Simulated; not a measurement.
# Ce4S4Sn2, PBE: a self-consistent calculation at fixed positions

Program: an electronic-structure code (development build), plane waves with its own PAW datasets. The cell is a known structure type with other elements put in, then strained and with its atoms displaced. It was generated, and needn't be a real material.

## Input

Lengths are in Å, energies in eV and positions fractional. Keys for the starting density, mixing and convergence are left out.

```yaml
crystal:
  lattice:
    - [8.131606, 0.018624, -0.003217]
    - [0.018624, 8.068932, -0.029879]
    - [-0.001572, -0.014604, 3.918642]
  atoms:
    - { symbol: Ce, position: [0.171339, 0.652438, 0.499325] }
    - { symbol: Ce, position: [0.323769, 0.184622, 0.566108] }
    - { symbol: Ce, position: [0.796404, 0.3232, 0.50298] }
    - { symbol: Ce, position: [0.659708, 0.817572, 0.443366] }
    - { symbol: S, position: [0.38188, 0.894573, 0.000173] }
    - { symbol: S, position: [0.09807, 0.363893, 0.990377] }
    - { symbol: S, position: [0.655806, 0.127057, 0.96793] }
    - { symbol: S, position: [0.864769, 0.642733, 0.004019] }
    - { symbol: Sn, position: [0.019916, 0.00103, 0.968555] }
    - { symbol: Sn, position: [0.507062, 0.502678, 0.975997] }
kpoints:
  mp_grid: { grid: [3, 3, 5], shift: [0.5, 0.5, 0.5] }
magnetization:
  spin_polarized: false
scf:
  occupations: { method: fermi_dirac }
  lower_state_search: "off"
hamiltonian:
  pseudopotentials: { kind: paw }
  xc: pbe
basis:
  ecutwfc: 420
```

## Result

- Free energy: -41970.8462 eV per cell, -4197.0846 eV per atom (its zero depends on the PAW datasets)
- Energy extrapolated to zero smearing: -41970.3079 eV per cell
- Valence electrons: 100
- k-points at the start of the run: 23
- Spin: not polarised

Electrons near each atom are the smooth valence density's integral over a sphere (radii in Å: Ce 1.40, S 1.32, Sn 1.40). The spheres may overlap, only waves up to 11 Å⁻¹ are summed, and the values aren't ionic charges.

| Atom | Electrons |
|---|---|
| Ce 1 | 9.25 |
| Ce 2 | 9.30 |
| Ce 3 | 9.33 |
| Ce 4 | 9.30 |
| S 5 | 5.29 |
| S 6 | 5.31 |
| S 7 | 5.35 |
| S 8 | 5.30 |
| Sn 9 | 12.13 |
| Sn 10 | 12.25 |

Long-wave Fourier components of the smooth valence density, as its integral over the cell times exp(-iG·r), in electrons:

| h k l | d, Å | Re | Im |
|---|---|---|---|
| 1 0 0 | 8.132 | -1.47 | 1.01 |
| 0 1 0 | 8.069 | -1.09 | -1.13 |
| 1 1 0 | 5.741 | 6.98 | -2.16 |
| 1 -1 0 | 5.714 | 7.34 | -1.00 |
| 2 0 0 | 4.066 | 3.12 | -5.65 |
| 0 2 0 | 4.034 | 4.15 | -1.34 |
| 0 0 1 | 3.919 | 9.38 | 4.84 |
| 2 1 0 | 3.638 | 7.12 | 2.99 |
| 2 -1 0 | 3.624 | -6.70 | -2.78 |
| 1 2 0 | 3.621 | -7.29 | -4.77 |
| 1 -2 0 | 3.607 | 7.99 | -1.59 |
| 0 1 -1 | 3.535 | -2.86 | -0.59 |
| 1 0 -1 | 3.531 | -2.21 | -0.18 |
| 1 0 1 | 3.529 | 4.85 | 0.19 |

This state isn't known to be the ground state.
